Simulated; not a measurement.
# Cr8Er2, PBE +U: a self-consistent calculation at fixed positions

Program: an electronic-structure code (development build), plane waves with its own PAW datasets. The cell is a known structure type with other elements put in, at an estimated volume. It was generated, and needn't be a real material.

## Input

Lengths are in Å, energies in eV and positions fractional. Keys for the starting density, mixing and convergence are left out.

```yaml
crystal:
  lattice:
    - [0.0, 4.20255057, 0.0]
    - [4.91547596, -2.10127529, 0.0]
    - [-1.5360042, 2.10127529, -7.39503781]
  atoms:
    - { symbol: Cr, position: [0.1536, 0.9606, 0.6534], spin: 3.0 }
    - { symbol: Cr, position: [0.8464, 0.0394, 0.3466], spin: 3.0 }
    - { symbol: Cr, position: [0.4227, 0.2696, 0.4242], spin: 3.0 }
    - { symbol: Cr, position: [0.5773, 0.7304, 0.5758], spin: 3.0 }
    - { symbol: Cr, position: [0.4382, 0.773, 0.8966], spin: 3.0 }
    - { symbol: Cr, position: [0.5618, 0.227, 0.1034], spin: 3.0 }
    - { symbol: Er, position: [0.1651, 0.6234, 0.2932], spin: 3.0 }
    - { symbol: Er, position: [0.8349, 0.3766, 0.7068], spin: 3.0 }
    - { symbol: Cr, position: [0.1546, 0.2579, 0.9487], spin: 3.0 }
    - { symbol: Cr, position: [0.8454, 0.7421, 0.0513], spin: 3.0 }
kpoints:
  mp_grid: { grid: [5, 4, 3], shift: [0.5, 0.0, 0.5] }
magnetization:
  spin_polarized: true
scf:
  occupations: { method: fermi_dirac }
hamiltonian:
  pseudopotentials: { kind: paw }
  xc: pbe
  hubbard:
    projectors: all-electron-ortho-atomic
    sites:
      - { species: Cr, l: d, u_eff: 3.13 }
      - { species: Er, l: f, u_eff: 2.51 }
basis:
  ecutwfc: 420
```

## Result

- Free energy: -51172.5154 eV per cell, -5117.2515 eV per atom (its zero depends on the PAW datasets)
- Energy extrapolated to zero smearing: -51172.3816 eV per cell
- Valence electrons: 156
- k-points at the start of the run: 31 (the crystal's symmetry wasn't imposed)
- Spin: collinear
- Total spin moment of the cell: about 6.1 μB

Electrons near each atom are the smooth valence density's integral over a sphere (radii in Å: Cr 1.40, Er 1.40). The spheres may overlap, only waves up to 11 Å⁻¹ are summed, and the values aren't ionic charges. The spin moments are the program's own, from other spheres that don't overlap.

| Atom | Electrons | Spin moment, μB |
|---|---|---|
| Cr 1 | 13.64 | 3.33 |
| Cr 2 | 13.64 | 3.33 |
| Cr 3 | 13.78 | -3.28 |
| Cr 4 | 13.78 | -3.28 |
| Cr 5 | 13.60 | 3.42 |
| Cr 6 | 13.60 | 3.42 |
| Er 7 | 20.18 | 2.81 |
| Er 8 | 20.18 | 2.81 |
| Cr 9 | 13.57 | -3.35 |
| Cr 10 | 13.57 | -3.35 |

Long-wave Fourier components of the smooth valence density, as its integral over the cell times exp(-iG·r), in electrons:

| h k l | d, Å | Re | Im |
|---|---|---|---|
| 0 0 1 | 7.395 | -3.41 | 0.00 |
| 0 1 0 | 4.813 | -3.81 | 0.00 |
| 0 1 -1 | 4.471 | -4.26 | 0.00 |
| 1 -1 1 | 3.803 | 2.24 | 0.00 |
| 1 0 0 | 3.803 | 2.24 | 0.00 |
| 0 1 1 | 3.704 | 0.19 | 0.00 |
| 0 0 2 | 3.697 | -0.36 | 0.00 |
| 1 -1 0 | 3.655 | -5.74 | 0.00 |
| 1 0 1 | 3.655 | -5.74 | 0.00 |
| 0 1 -2 | 3.271 | 7.82 | 0.00 |
| 1 -1 2 | 3.163 | 7.13 | -0.01 |
| 1 0 -1 | 3.163 | 7.12 | -0.01 |
| 1 0 2 | 2.922 | -0.28 | 0.01 |
| 1 -1 -1 | 2.922 | -0.28 | 0.01 |

This state isn't known to be the ground state. An open f shell has many self-consistent states, and a run often ends in a higher one.
